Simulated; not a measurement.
# SnH2, PBE: a self-consistent calculation at fixed positions

Program: an electronic-structure code (development build), plane waves with its own PAW datasets. The system is an isolated atom, molecule or cluster in a periodic box.

## Input

Lengths are in Å, energies in eV and positions fractional. Keys for the starting density, mixing and convergence are left out.

```yaml
crystal:
  lattice:
    - [8.744273, 0.0, 0.0]
    - [0.0, 11.171137, 0.0]
    - [0.0, 0.0, 10.305519]
  atoms:
    - { symbol: Sn, position: [0.485075326, 0.522528932, 0.437618467], spin: 2.0 }
    - { symbol: H, position: [0.514924674, 0.381303786, 0.49898421] }
    - { symbol: H, position: [0.512837053, 0.618696214, 0.562381533] }
kpoints:
  mp_grid: { grid: [1, 1, 1], shift: [0.0, 0.0, 0.0] }
magnetization:
  spin_polarized: true
scf:
  occupations: { method: fermi_dirac, width: 0.0685 }
hamiltonian:
  pseudopotentials: { kind: paw }
  xc: pbe
basis:
  ecutwfc: 420
```

## Result

- Free energy: -6053.4878 eV per cell, -2017.8293 eV per atom (its zero depends on the PAW datasets)
- Energy extrapolated to zero smearing: -6053.4878 eV per cell
- Valence electrons: 16
- k-points at the start of the run: 1
- Spin: collinear, with every site's spin moment under 0.01 μB

Electrons near each atom are the smooth valence density's integral over a sphere (radii in Å: Sn 1.40, H 0.66). The spheres may overlap, only waves up to 11 Å⁻¹ are summed, and the values aren't ionic charges.

| Atom | Electrons |
|---|---|
| Sn 1 | 12.30 |
| H 2 | 0.67 |
| H 3 | 0.68 |

Long-wave Fourier components of the smooth valence density, as its integral over the cell times exp(-iG·r), in electrons:

| h k l | d, Å | Re | Im |
|---|---|---|---|
| 0 1 0 | 11.171 | -14.5 | 1.88 |
| 0 0 1 | 10.306 | -14.0 | -4.65 |
| 1 0 0 | 8.744 | -14.9 | -1.05 |
| 0 1 1 | 7.575 | 13.1 | 2.94 |
| 0 1 -1 | 7.575 | 12.3 | -6.05 |
| 1 1 0 | 6.886 | 13.8 | -0.71 |
| 1 -1 0 | 6.886 | 13.4 | 2.78 |
| 1 0 1 | 6.668 | 12.5 | 5.19 |
| 1 0 -1 | 6.668 | 13.6 | -3.44 |
| 1 1 1 | 5.725 | -12.0 | -3.69 |
| 1 1 -1 | 5.725 | -12.2 | 4.87 |
| 1 -1 1 | 5.725 | -10.8 | -6.40 |
| 1 -1 -1 | 5.725 | -12.7 | 1.75 |
| 0 2 0 | 5.586 | 11.1 | -3.25 |

This state isn't known to be the ground state.
